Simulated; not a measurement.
# Ni4W, PBE: a self-consistent calculation at fixed positions

Program: an electronic-structure code (development build), plane waves with its own PAW datasets. The cell matches entry 1523560 of the Crystallography Open Database, at 0.984 times its volume per atom.

## Input

Lengths are in Å, energies in eV and positions fractional. Keys for the starting density, mixing and convergence are left out.

```yaml
crystal:
  lattice:
    - [0.0, 0.0, 3.533467]
    - [2.849249, -2.849249, 1.766734]
    - [2.849249, 2.849249, -1.766734]
  atoms:
    - { symbol: Ni, position: [0.4, 0.8, 0.6] }
    - { symbol: Ni, position: [0.2, 0.4, 0.8] }
    - { symbol: Ni, position: [0.6, 0.2, 0.4] }
    - { symbol: Ni, position: [0.8, 0.6, 0.2] }
    - { symbol: W, position: [0.0, 0.0, 0.0] }
kpoints:
  mp_grid: { grid: [6, 5, 5], shift: [0.5, 0.0, 0.0] }
magnetization:
  spin_polarized: false
scf:
  occupations: { method: fermi_dirac }
  lower_state_search: "off"
hamiltonian:
  pseudopotentials: { kind: paw }
  xc: pbe
basis:
  ecutwfc: 420
```

## Result

- Free energy: -33744.3232 eV per cell, -6748.8646 eV per atom (its zero depends on the PAW datasets)
- Energy extrapolated to zero smearing: -33744.2465 eV per cell
- Valence electrons: 86
- k-points at the start of the run: 75
- Spin: not polarised

Electrons near each atom are the smooth valence density's integral over a sphere (radii in Å: Ni 1.38, W 1.40). The spheres may overlap, only waves up to 11 Å⁻¹ are summed, and the values aren't ionic charges.

| Atom | Electrons |
|---|---|
| Ni 1 | 18.12 |
| Ni 2 | 18.12 |
| Ni 3 | 18.12 |
| Ni 4 | 18.12 |
| W 5 | 12.72 |

Long-wave Fourier components of the smooth valence density, as its integral over the cell times exp(-iG·r), in electrons:

| h k l | d, Å | Re | Im |
|---|---|---|---|
| 0 0 1 | 4.029 | -5.69 | 0.00 |
| 0 1 0 | 4.029 | -5.69 | 0.00 |
| 1 0 0 | 3.003 | -6.34 | 0.00 |
| 1 0 -1 | 3.003 | -6.34 | 0.00 |
| 1 1 0 | 3.003 | -6.34 | 0.00 |
| 1 1 -1 | 3.003 | -6.34 | 0.00 |
| 0 1 -1 | 2.849 | -6.46 | 0.00 |
| 0 1 1 | 2.849 | -6.46 | 0.00 |
| 1 0 -2 | 2.067 | -6.60 | 0.00 |
| 1 1 -2 | 2.067 | 47.0 | 0.00 |
| 1 2 -1 | 2.067 | -6.60 | 0.00 |
| 1 0 1 | 2.067 | 47.0 | 0.00 |
| 1 2 0 | 2.067 | 47.0 | 0.00 |
| 1 -1 0 | 2.067 | -6.60 | 0.00 |

This state isn't known to be the ground state.
